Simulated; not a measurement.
# ScMn4Al8, PBE +U: a self-consistent calculation at fixed positions

Program: an electronic-structure code (development build), plane waves with its own PAW datasets. The cell is strained, with displaced atoms. It was generated, and needn't be a real material.

## Input

Lengths are in Å, energies in eV and positions fractional. Keys for the starting density, mixing and convergence are left out.

```yaml
crystal:
  lattice:
    - [-0.096784, 0.024343, 5.109797]
    - [4.452186, -4.225817, 2.449949]
    - [4.518703, 4.19555, -2.617664]
  atoms:
    - { symbol: Sc, position: [0.94451, 0.0283, 0.967544] }
    - { symbol: Mn, position: [0.522221, 0.973189, 0.507924] }
    - { symbol: Mn, position: [0.437581, 0.503977, 0.951957] }
    - { symbol: Mn, position: [0.017156, 0.004271, 0.509573] }
    - { symbol: Mn, position: [0.968351, 0.4944, 0.002416] }
    - { symbol: Al, position: [0.490753, 0.821013, 0.774885] }
    - { symbol: Al, position: [0.246157, 0.239679, 0.810855] }
    - { symbol: Al, position: [0.551694, 0.212145, 0.217141] }
    - { symbol: Al, position: [0.684037, 0.800984, 0.202662] }
    - { symbol: Al, position: [0.009387, 0.316416, 0.337774] }
    - { symbol: Al, position: [0.37636, 0.666839, 0.347139] }
    - { symbol: Al, position: [0.003561, 0.697009, 0.636624] }
    - { symbol: Al, position: [0.628694, 0.317674, 0.641771] }
kpoints:
  mp_grid: { grid: [4, 3, 3], shift: [0.0, 0.5, 0.5] }
magnetization:
  spin_polarized: false
scf:
  occupations: { method: fermi_dirac }
  lower_state_search: "off"
hamiltonian:
  pseudopotentials: { kind: paw }
  xc: pbe
  hubbard:
    projectors: all-electron-ortho-atomic
    sites: [{ species: Mn, l: d, u_eff: 4.07 }]
basis:
  ecutwfc: 420
```

## Result

- Free energy: -22014.6585 eV per cell, -1693.4353 eV per atom (its zero depends on the PAW datasets)
- Energy extrapolated to zero smearing: -22014.5507 eV per cell
- Valence electrons: 95
- k-points at the start of the run: 19
- Spin: not polarised

Electrons near each atom are the smooth valence density's integral over a sphere (radii in Å: Sc 1.40, Mn 1.40, Al 1.40). The spheres may overlap, only waves up to 11 Å⁻¹ are summed, and the values aren't ionic charges.

| Atom | Electrons |
|---|---|
| Sc 1 | 9.58 |
| Mn 2 | 15.09 |
| Mn 3 | 14.89 |
| Mn 4 | 15.09 |
| Mn 5 | 14.66 |
| Al 6 | 2.67 |
| Al 7 | 2.58 |
| Al 8 | 2.51 |
| Al 9 | 2.34 |
| Al 10 | 2.26 |
| Al 11 | 2.20 |
| Al 12 | 2.50 |
| Al 13 | 2.30 |

Eigenvalues of the Hubbard occupation matrices (for one spin):

- Mn 2 3d: 0.31 0.46 0.75 0.77 0.80
- Mn 3 3d: 0.30 0.44 0.75 0.79 0.82
- Mn 4 3d: 0.32 0.49 0.73 0.77 0.80
- Mn 5 3d: 0.23 0.32 0.79 0.80 0.87

Long-wave Fourier components of the smooth valence density, as its integral over the cell times exp(-iG·r), in electrons:

| h k l | d, Å | Re | Im |
|---|---|---|---|
| 0 1 0 | 6.168 | 7.92 | -0.15 |
| 0 0 1 | 6.127 | 5.82 | 7.00 |
| 1 0 -1 | 4.511 | 5.25 | 1.67 |
| 0 1 1 | 4.483 | -40.1 | -4.07 |
| 1 0 0 | 4.389 | 5.91 | 1.07 |
| 1 1 0 | 4.367 | 5.91 | 0.99 |
| 1 1 -1 | 4.352 | 6.63 | -0.41 |
| 0 1 -1 | 4.223 | -39.4 | -3.28 |
| 1 -1 -1 | 3.194 | 5.53 | -1.07 |
| 1 0 -2 | 3.168 | 5.94 | 4.71 |
| 1 -1 0 | 3.101 | 4.98 | 8.80 |
| 0 2 0 | 3.084 | 44.4 | 1.49 |
| 1 1 1 | 3.082 | 3.19 | 8.25 |
| 1 2 0 | 3.079 | 6.51 | -4.94 |

This state isn't known to be the ground state.
